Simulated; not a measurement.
# Pb3Y, r2SCAN: a self-consistent calculation at fixed positions

Program: an electronic-structure code (development build), plane waves with its own PAW datasets. The cell is a crystal's, with a point defect. It was generated, and needn't be a real material.

## Input

Lengths are in Å, energies in eV and positions fractional. Keys for the starting density, mixing and convergence are left out.

```yaml
crystal:
  lattice:
    - [4.667512, 0.033686, 0.031554]
    - [0.033686, 4.675435, -0.028174]
    - [0.031554, -0.028174, 4.634733]
  atoms:
    - { symbol: Pb, position: [0.985823, 0.97279, 0.989682] }
    - { symbol: "Y", position: [0.008447, 0.489433, 0.483326] }
    - { symbol: Pb, position: [0.477594, 0.96476, 0.521571] }
    - { symbol: Pb, position: [0.521482, 0.510387, 0.972482] }
kpoints:
  mp_grid: { grid: [4, 4, 4], shift: [0.0, 0.0, 0.5] }
magnetization:
  spin_polarized: false
scf:
  occupations: { method: fermi_dirac, width: 0.0114 }
  lower_state_search: "off"
hamiltonian:
  pseudopotentials: { kind: paw }
  xc: r2scan
basis:
  ecutwfc: 500
```

## Result

- Free energy: -39623.1043 eV per cell, -9905.7761 eV per atom (its zero depends on the PAW datasets)
- Energy extrapolated to zero smearing: -39623.1035 eV per cell
- Valence electrons: 53
- k-points at the start of the run: 32
- Spin: not polarised

Electrons near each atom are the smooth valence density's integral over a sphere (radii in Å: Pb 1.40, Y 1.40). The spheres may overlap, only waves up to 11 Å⁻¹ are summed, and the values aren't ionic charges.

| Atom | Electrons |
|---|---|
| Pb 1 | 12.19 |
| Y 2 | 8.87 |
| Pb 3 | 12.20 |
| Pb 4 | 12.20 |

Long-wave Fourier components of the smooth valence density, as its integral over the cell times exp(-iG·r), in electrons:

| h k l | d, Å | Re | Im |
|---|---|---|---|
| 0 1 0 | 4.675 | 2.46 | 4.28 |
| 1 0 0 | 4.667 | -2.68 | 0.45 |
| 0 0 1 | 4.634 | 2.79 | 3.09 |
| 1 1 0 | 3.327 | 2.66 | -2.50 |
| 0 1 -1 | 3.312 | -1.88 | -0.30 |
| 1 0 1 | 3.311 | 2.46 | 0.71 |
| 1 -1 0 | 3.279 | 2.57 | 0.08 |
| 0 1 1 | 3.271 | -2.78 | 1.26 |
| 1 0 -1 | 3.266 | 2.70 | 5.78 |
| 1 1 1 | 2.704 | 24.0 | 3.96 |
| 1 1 -1 | 2.701 | 23.1 | 1.62 |
| 1 -1 1 | 2.700 | 24.4 | -0.92 |
| 1 -1 -1 | 2.654 | 23.6 | -3.14 |
| 0 2 0 | 2.337 | 19.2 | 3.91 |

This state isn't known to be the ground state.
